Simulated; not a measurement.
# Al2Sn6, PBE: a self-consistent calculation at fixed positions

Program: an electronic-structure code (development build), plane waves with its own PAW datasets. The cell is a known structure type with other elements put in, at an estimated volume. It was generated, and needn't be a real material.

## Input

Lengths are in Å, energies in eV and positions fractional. Keys for the starting density, mixing and convergence are left out.

```yaml
crystal:
  lattice:
    - [6.006098, 0.0, 0.0]
    - [-3.003049, 5.201434, 0.0]
    - [-3.003049, 1.733811, 5.325492]
  atoms:
    - { symbol: Al, position: [0.0, 0.0, 0.0] }
    - { symbol: Al, position: [0.5, 0.5, 0.5] }
    - { symbol: Sn, position: [0.88, 0.75, 0.75] }
    - { symbol: Sn, position: [0.25, 0.38, 0.75] }
    - { symbol: Sn, position: [0.62, 0.12, 0.75] }
    - { symbol: Sn, position: [0.12, 0.25, 0.25] }
    - { symbol: Sn, position: [0.75, 0.62, 0.25] }
    - { symbol: Sn, position: [0.38, 0.88, 0.25] }
kpoints:
  mp_grid: { grid: [4, 4, 4], shift: [0.0, 0.0, 0.5] }
magnetization:
  spin_polarized: false
scf:
  occupations: { method: fermi_dirac }
  lower_state_search: "off"
hamiltonian:
  pseudopotentials: { kind: paw }
  xc: pbe
basis:
  ecutwfc: 420
```

## Result

- Free energy: -37208.1884 eV per cell, -4651.0236 eV per atom (its zero depends on the PAW datasets)
- Energy extrapolated to zero smearing: -37208.1367 eV per cell
- Valence electrons: 90
- k-points at the start of the run: 10
- Spin: not polarised

Electrons near each atom are the smooth valence density's integral over a sphere (radii in Å: Al 1.40, Sn 1.40). The spheres may overlap, only waves up to 11 Å⁻¹ are summed, and the values aren't ionic charges.

| Atom | Electrons |
|---|---|
| Al 1 | 3.61 |
| Al 2 | 3.61 |
| Sn 3 | 12.54 |
| Sn 4 | 12.54 |
| Sn 5 | 12.54 |
| Sn 6 | 12.54 |
| Sn 7 | 12.54 |
| Sn 8 | 12.54 |

Long-wave Fourier components of the smooth valence density, as its integral over the cell times exp(-iG·r), in electrons:

| h k l | d, Å | Re | Im |
|---|---|---|---|
| 0 1 1 | 4.359 | 10.7 | 0.00 |
| 1 0 -1 | 4.359 | 10.7 | 0.00 |
| 1 -1 0 | 4.359 | 10.7 | 0.00 |
| 0 1 -1 | 3.168 | -4.82 | 0.00 |
| 1 0 1 | 3.168 | -4.82 | 0.00 |
| 1 -1 -2 | 3.168 | -4.82 | 0.00 |
| 1 1 0 | 3.003 | -22.1 | 0.00 |
| 1 -2 -1 | 3.003 | -22.1 | 0.00 |
| 2 -1 -1 | 3.003 | -22.1 | 0.00 |
| 0 0 2 | 2.663 | -43.0 | 0.00 |
| 1 1 1 | 2.616 | -35.1 | 0.00 |
| 1 1 -1 | 2.616 | 35.1 | 0.00 |
| 1 -2 0 | 2.616 | -35.1 | 0.00 |
| 1 -2 -2 | 2.616 | 35.1 | 0.00 |

This state isn't known to be the ground state.
